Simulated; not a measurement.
# CuO6TeBa2, a composed functional: a self-consistent calculation at fixed positions

Program: an electronic-structure code (development build), plane waves with its own PAW datasets. The cell is a slab in vacuum. It was generated, and needn't be a real material.

## Input

Lengths are in Å, energies in eV and positions fractional. Keys for the starting density, mixing and convergence are left out.

```yaml
crystal:
  lattice:
    - [5.524972, 0.0, 0.0]
    - [2.854313, -5.117416, 0.0]
    - [0.0, 0.0, 20.79782695]
  atoms:
    - { symbol: Cu, position: [0.825997, 0.742289, 0.52016112], spin: 2.56 }
    - { symbol: O, position: [0.022687, 0.877389, 0.57471925] }
    - { symbol: O, position: [0.158256, 0.596705, 0.46442196] }
    - { symbol: O, position: [0.693134, 0.568704, 0.45943527] }
    - { symbol: O, position: [0.526519, 0.867327, 0.58771847] }
    - { symbol: Te, position: [0.462707, 0.466958, 0.40869654] }
    - { symbol: O, position: [0.067449, 0.314552, 0.59130346] }
    - { symbol: O, position: [0.620107, 0.138226, 0.45209189] }
    - { symbol: Ba, position: [0.524233, 0.348897, 0.5787312] }
    - { symbol: Ba, position: [0.146334, 0.083008, 0.46623867] }
kpoints:
  mp_grid: { grid: [4, 4, 1], shift: [0.0, 0.0, 0.0] }
magnetization:
  spin_polarized: true
scf:
  occupations: { method: gaussian, width: 0.1841 }
  lower_state_search: "off"
hamiltonian:
  pseudopotentials: { kind: paw }
  xc: { exchange: pbe, correlation: none }
efield:
  axis: 3
  dipole_correction: true
basis:
  ecutwfc: 420
```

## Result

- Free energy: -28580.2377 eV per cell, -2858.0238 eV per atom (its zero depends on the PAW datasets)
- Valence electrons: 91
- Spin: collinear
- Total spin moment of the cell: about -1.1 μB

Electrons near each atom are the smooth valence density's integral over a sphere (radii in Å: Cu 1.40, O 0.95, Te 1.40, Ba 1.40). The spheres may overlap, only waves up to 11 Å⁻¹ are summed, and the values aren't ionic charges. The spin moments are the program's own, from other spheres that don't overlap.

| Atom | Electrons | Spin moment, μB |
|---|---|---|
| Cu 1 | 18.78 | 0.20 |
| O 2 | 5.42 | -0.12 |
| O 3 | 5.74 | 0.01 |
| O 4 | 5.69 | 0.01 |
| O 5 | 5.36 | -0.37 |
| Te 6 | 14.67 | 0.01 |
| O 7 | 5.32 | -0.93 |
| O 8 | 5.68 | 0.01 |
| Ba 9 | 7.35 | 0.00 |
| Ba 10 | 7.37 | 0.01 |

Long-wave Fourier components of the smooth valence density, as its integral over the cell times exp(-iG·r), in electrons:

| h k l | d, Å | Re | Im |
|---|---|---|---|
| 0 0 1 | 20.798 | -82.8 | 1.01 |
| 0 0 2 | 10.399 | 61.0 | -1.50 |
| 0 0 3 | 6.933 | -33.2 | 1.02 |
| 0 0 4 | 5.199 | 7.81 | 0.56 |
| 0 1 0 | 5.117 | -11.8 | 10.0 |
| 0 1 1 | 4.969 | 7.03 | -3.39 |
| 0 1 -1 | 4.969 | 12.8 | -18.4 |
| 1 1 0 | 4.898 | -2.74 | 12.2 |
| 1 0 0 | 4.825 | -4.54 | 10.2 |
| 1 1 1 | 4.768 | 6.70 | -20.0 |
| 1 1 -1 | 4.768 | 1.75 | -2.81 |
| 1 0 1 | 4.700 | 0.05 | -3.43 |
| 1 0 -1 | 4.700 | 4.72 | -17.9 |
| 0 1 2 | 4.592 | 0.45 | 0.50 |

This state isn't known to be the ground state.
